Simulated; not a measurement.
# IrBi2ClO4, PBEsol with spin-orbit coupling: a self-consistent calculation at fixed positions

Program: an electronic-structure code (development build), plane waves with its own PAW datasets. The cell is a known structure type with other elements put in, at an estimated volume. It was generated, and needn't be a real material.

## Input

Lengths are in Å, energies in eV and positions fractional. Keys for the starting density, mixing and convergence are left out.

```yaml
crystal:
  lattice:
    - [3.79062074, 0.0, 0.0]
    - [0.0, 3.79062074, 0.0]
    - [0.0, 0.0, 8.74630231]
  atoms:
    - { symbol: Ir, position: [0.0, 0.0, 0.0], spin: 1, spin_axis: [1.0, 0.0, 0.0] }
    - { symbol: Bi, position: [0.5, 0.5, 0.7182] }
    - { symbol: Bi, position: [0.5, 0.5, 0.2818] }
    - { symbol: Cl, position: [0.0, 0.0, 0.5] }
    - { symbol: O, position: [0.5, 0.0, 0.842] }
    - { symbol: O, position: [0.0, 0.5, 0.842] }
    - { symbol: O, position: [0.5, 0.0, 0.158] }
    - { symbol: O, position: [0.0, 0.5, 0.158] }
kpoints:
  mp_grid: { grid: [5, 5, 2], shift: [0.5, 0.5, 0.0] }
magnetization:
  noncollinear: true
  spin_orbit: true
scf:
  occupations: { method: fermi_dirac }
hamiltonian:
  pseudopotentials: { kind: paw_fr }
  xc: pbesol
basis:
  ecutwfc: 420
```

## Result

- Free energy: -39695.0707 eV per cell, -4961.8838 eV per atom (its zero depends on the PAW datasets)
- Energy extrapolated to zero smearing: -39695.0075 eV per cell
- Valence electrons: 78
- k-points at the start of the run: 18
- Spin: spinor wavefunctions
- Total spin moment of the cell: about (1.2, 0.0, 0.0) μB

Electrons near each atom are the smooth valence density's integral over a sphere (radii in Å: Ir 1.40, Bi 1.40, Cl 1.28, O 0.95). The spheres may overlap, only waves up to 11 Å⁻¹ are summed, and the values aren't ionic charges. The spin moments are the program's own, under a smooth weight round each atom that overlaps its neighbours', so an atom can show some of a neighbour's spin and they needn't add up to the total.

| Atom | Electrons | Spin moment (x, y, z), μB |
|---|---|---|
| Ir 1 | 15.40 | 0.71, 0.00, 0.00 |
| Bi 2 | 12.89 | 0.01, 0.00, 0.00 |
| Bi 3 | 12.89 | 0.01, 0.00, 0.00 |
| Cl 4 | 6.17 | 0.01, 0.00, 0.00 |
| O 5 | 5.61 | 0.09, 0.00, 0.00 |
| O 6 | 5.61 | 0.10, 0.00, 0.00 |
| O 7 | 5.61 | 0.09, 0.00, 0.00 |
| O 8 | 5.61 | 0.10, 0.00, 0.00 |

Long-wave Fourier components of the smooth valence density, as its integral over the cell times exp(-iG·r), in electrons:

| h k l | d, Å | Re | Im |
|---|---|---|---|
| 0 0 1 | 8.746 | 16.6 | 0.00 |
| 0 0 2 | 4.373 | -9.96 | 0.00 |
| 0 1 0 | 3.791 | -2.84 | 0.00 |
| 1 0 0 | 3.791 | -2.84 | 0.00 |
| 0 1 1 | 3.478 | 10.6 | 0.00 |
| 0 1 -1 | 3.478 | 10.6 | 0.00 |
| 1 0 1 | 3.478 | 10.6 | 0.00 |
| 1 0 -1 | 3.478 | 10.6 | 0.00 |
| 0 0 3 | 2.915 | -2.22 | 0.00 |
| 0 1 2 | 2.864 | 26.4 | 0.00 |
| 0 1 -2 | 2.864 | 26.4 | 0.00 |
| 1 0 2 | 2.864 | 26.4 | 0.00 |
| 1 0 -2 | 2.864 | 26.4 | 0.00 |
| 1 1 0 | 2.680 | 9.17 | 0.00 |

This state isn't known to be the ground state.
